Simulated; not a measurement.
# Lu4In4Rh4, r2SCAN: a self-consistent calculation at fixed positions

Program: an electronic-structure code (development build), plane waves with its own PAW datasets. The cell is disordered. It was generated, and needn't be a real material.

## Input

Lengths are in Å, energies in eV and positions fractional. Keys for the starting density, mixing and convergence are left out.

```yaml
crystal:
  lattice:
    - [6.156455, -0.191266, 0.414587]
    - [0.516391, 6.766667, 0.101586]
    - [0.052233, 0.471323, 5.888338]
  atoms:
    - { symbol: Lu, position: [0.161438, 0.112495, 0.589092] }
    - { symbol: Lu, position: [0.440878, 0.782565, 0.125932] }
    - { symbol: Lu, position: [0.492476, 0.324795, 0.209254] }
    - { symbol: Lu, position: [0.824978, 0.533278, 0.840497] }
    - { symbol: In, position: [0.888438, 0.416569, 0.38421] }
    - { symbol: In, position: [0.622626, 0.089115, 0.818214] }
    - { symbol: In, position: [0.433879, 0.419644, 0.672294] }
    - { symbol: In, position: [0.479595, 0.797405, 0.6291] }
    - { symbol: Rh, position: [0.000604, 0.860727, 0.020411] }
    - { symbol: Rh, position: [0.096029, 0.224876, 0.041287] }
    - { symbol: Rh, position: [0.768151, 0.019173, 0.408619] }
    - { symbol: Rh, position: [0.069625, 0.742048, 0.438908] }
kpoints:
  mp_grid: { grid: [3, 3, 3], shift: [0.0, 0.0, 0.0] }
magnetization:
  spin_polarized: false
scf:
  occupations: { method: fermi_dirac, width: 0.0931 }
  lower_state_search: "off"
hamiltonian:
  pseudopotentials: { kind: paw }
  xc: r2scan
basis:
  ecutwfc: 500
```

## Result

- Free energy: -107083.3912 eV per cell, -8923.6159 eV per atom (its zero depends on the PAW datasets)
- Energy extrapolated to zero smearing: -107083.2785 eV per cell
- Valence electrons: 220
- k-points at the start of the run: 14
- Spin: not polarised

Electrons near each atom are the smooth valence density's integral over a sphere (radii in Å: Lu 1.40, In 1.40, Rh 1.40). The spheres may overlap, only waves up to 11 Å⁻¹ are summed, and the values aren't ionic charges.

| Atom | Electrons |
|---|---|
| Lu 1 | 23.03 |
| Lu 2 | 22.94 |
| Lu 3 | 23.07 |
| Lu 4 | 23.02 |
| In 5 | 11.75 |
| In 6 | 11.83 |
| In 7 | 11.85 |
| In 8 | 11.92 |
| Rh 9 | 16.22 |
| Rh 10 | 16.24 |
| Rh 11 | 16.39 |
| Rh 12 | 16.33 |

Long-wave Fourier components of the smooth valence density, as the integral over the cell of the density times exp(-iG·r), in electrons:

| h k l | d, Å | Re | Im |
|---|---|---|---|
| 0 1 0 | 6.751 | 9.33 | -4.34 |
| 1 0 0 | 6.152 | 1.05 | 0.78 |
| 0 0 1 | 5.867 | 0.84 | -5.81 |
| 0 1 1 | 4.645 | -10.7 | 2.76 |
| 1 1 0 | 4.639 | 5.82 | -15.4 |
| 1 -1 0 | 4.461 | 11.2 | -17.4 |
| 1 0 1 | 4.401 | -15.4 | 16.8 |
| 0 1 -1 | 4.239 | -12.5 | 9.96 |
| 1 0 -1 | 4.106 | -2.06 | -4.18 |
| 1 1 1 | 3.862 | 18.2 | -31.9 |
| 1 -1 -1 | 3.569 | -9.79 | -8.08 |
| 1 -1 1 | 3.533 | 9.44 | 3.52 |
| 1 1 -1 | 3.450 | -25.2 | 9.81 |
| 0 2 0 | 3.376 | -16.2 | 12.0 |

This state isn't known to be the ground state.
